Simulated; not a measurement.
# BiNS2, r2SCAN: a self-consistent calculation at fixed positions

Program: an electronic-structure code (development build), plane waves with its own PAW datasets. The cell is disordered. It was generated, and needn't be a real material.

## Input

Lengths are in Å, energies in eV and positions fractional. Keys for the starting density, mixing and convergence are left out.

```yaml
crystal:
  lattice:
    - [4.434126, 0.51001, 0.732829]
    - [-0.094163, 4.056791, 0.182694]
    - [0.110914, 1.108939, 4.67147]
  atoms:
    - { symbol: Bi, position: [0.232657, 0.708378, 0.763598] }
    - { symbol: "N", position: [0.761444, 0.290184, 0.897503] }
    - { symbol: S, position: [0.37153, 0.321651, 0.31638] }
    - { symbol: S, position: [0.784023, 0.762348, 0.292172] }
kpoints:
  mp_grid: { grid: [4, 5, 4], shift: [0.0, 0.0, 0.0] }
magnetization:
  spin_polarized: false
scf:
  occupations: { method: gaussian, width: 0.1371 }
  lower_state_search: "off"
hamiltonian:
  pseudopotentials: { kind: paw }
  xc: r2scan
basis:
  ecutwfc: 500
```

## Result

- Free energy: -14601.8592 eV per cell, -3650.4648 eV per atom (its zero depends on the PAW datasets)
- Energy extrapolated to zero smearing: -14601.8456 eV per cell
- Valence electrons: 32
- k-points at the start of the run: 42
- Spin: not polarised

Electrons near each atom are the smooth valence density's integral over a sphere (radii in Å: Bi 1.40, N 1.02, S 1.32). The spheres may overlap, only waves up to 11 Å⁻¹ are summed, and the values aren't ionic charges.

| Atom | Electrons |
|---|---|
| Bi 1 | 12.52 |
| N 2 | 4.30 |
| S 3 | 5.09 |
| S 4 | 4.99 |

Long-wave Fourier components of the smooth valence density, as its integral over the cell times exp(-iG·r), in electrons:

| h k l | d, Å | Re | Im |
|---|---|---|---|
| 0 0 1 | 4.537 | 1.51 | 5.54 |
| 1 0 0 | 4.422 | -0.45 | -5.37 |
| 0 1 0 | 3.903 | -4.82 | 5.98 |
| 1 0 1 | 3.513 | 8.63 | 4.77 |
| 0 1 1 | 3.434 | -6.44 | -3.56 |
| 1 1 0 | 2.991 | 7.03 | 4.87 |
| 1 1 1 | 2.985 | 4.67 | 10.4 |
| 1 0 -1 | 2.906 | -5.26 | 0.10 |
| 1 -1 0 | 2.865 | -5.94 | -0.44 |
| 0 1 -1 | 2.638 | 3.93 | 0.02 |
| 1 -1 -1 | 2.503 | -2.45 | 11.0 |
| 1 -1 1 | 2.350 | -4.60 | -9.94 |
| 0 0 2 | 2.268 | -6.64 | 4.82 |
| 0 1 2 | 2.230 | 2.97 | -7.07 |

This state isn't known to be the ground state.
